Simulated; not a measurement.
# Ag2Te2, r2SCAN0: a self-consistent calculation at fixed positions

Program: an electronic-structure code (development build), plane waves with its own PAW datasets. The cell is a known structure type with other elements put in, at an estimated volume. It was generated, and needn't be a real material.

## Input

Lengths are in Å, energies in eV and positions fractional. Keys for the starting density, mixing and convergence are left out.

```yaml
crystal:
  lattice:
    - [3.203045, 0.0, 0.0]
    - [0.0, 4.153626, 0.0]
    - [0.0, 0.0, 7.088029]
  atoms:
    - { symbol: Ag, position: [0.0, 0.5, 0.449] }
    - { symbol: Ag, position: [0.5, 0.0, 0.551] }
    - { symbol: Te, position: [0.0, 0.0, 0.223] }
    - { symbol: Te, position: [0.5, 0.5, 0.777] }
kpoints:
  mp_grid: { grid: [4, 3, 2], shift: [0, 0, 0] }
magnetization:
  spin_polarized: false
scf:
  occupations: { method: fermi_dirac, width: 0.0292 }
hamiltonian:
  pseudopotentials: { kind: paw }
  xc: r2scan0
basis:
  ecutwfc: 500
```

## Result

The hybrid ran on the mesh above. Its free energy and density were then corrected to a 6×4×3 mesh, by adding the change that an r2SCAN run showed between the two meshes.

- Free energy: -29195.8409 eV per cell, -7298.9602 eV per atom (its zero depends on the PAW datasets)
- Valence electrons: 70
- k-points at the start of the run: 12
- Spin: not polarised

Electrons near each atom are the smooth valence density's integral over a sphere (radii in Å: Ag 1.40, Te 1.40). The spheres may overlap, only waves up to 11 Å⁻¹ are summed, and the values aren't ionic charges.

| Atom | Electrons |
|---|---|
| Ag 1 | 18.42 |
| Ag 2 | 18.42 |
| Te 3 | 14.15 |
| Te 4 | 14.15 |

Long-wave Fourier components of the smooth valence density, as the integral over the cell of the density times exp(-iG·r), in electrons:

| h k l | d, Å | Re | Im |
|---|---|---|---|
| 0 0 1 | 7.088 | -28.3 | 0.00 |
| 0 1 1 | 3.584 | 0.00 | -12.3 |
| 0 1 -1 | 3.584 | 0.00 | 12.3 |
| 0 0 2 | 3.544 | 2.42 | 0.00 |
| 1 0 1 | 2.919 | 0.00 | -25.8 |
| 1 0 -1 | 2.919 | 0.00 | 25.8 |
| 0 1 2 | 2.696 | 0.00 | -19.5 |
| 0 1 -2 | 2.696 | 0.00 | 19.5 |
| 1 1 0 | 2.537 | -6.08 | 0.00 |
| 1 -1 0 | 2.537 | -6.08 | 0.00 |
| 1 1 1 | 2.388 | 22.2 | 0.00 |
| 1 1 -1 | 2.388 | 22.2 | 0.00 |
| 1 -1 1 | 2.388 | 22.2 | 0.00 |
| 1 -1 -1 | 2.388 | 22.2 | 0.00 |

This state isn't known to be the ground state.
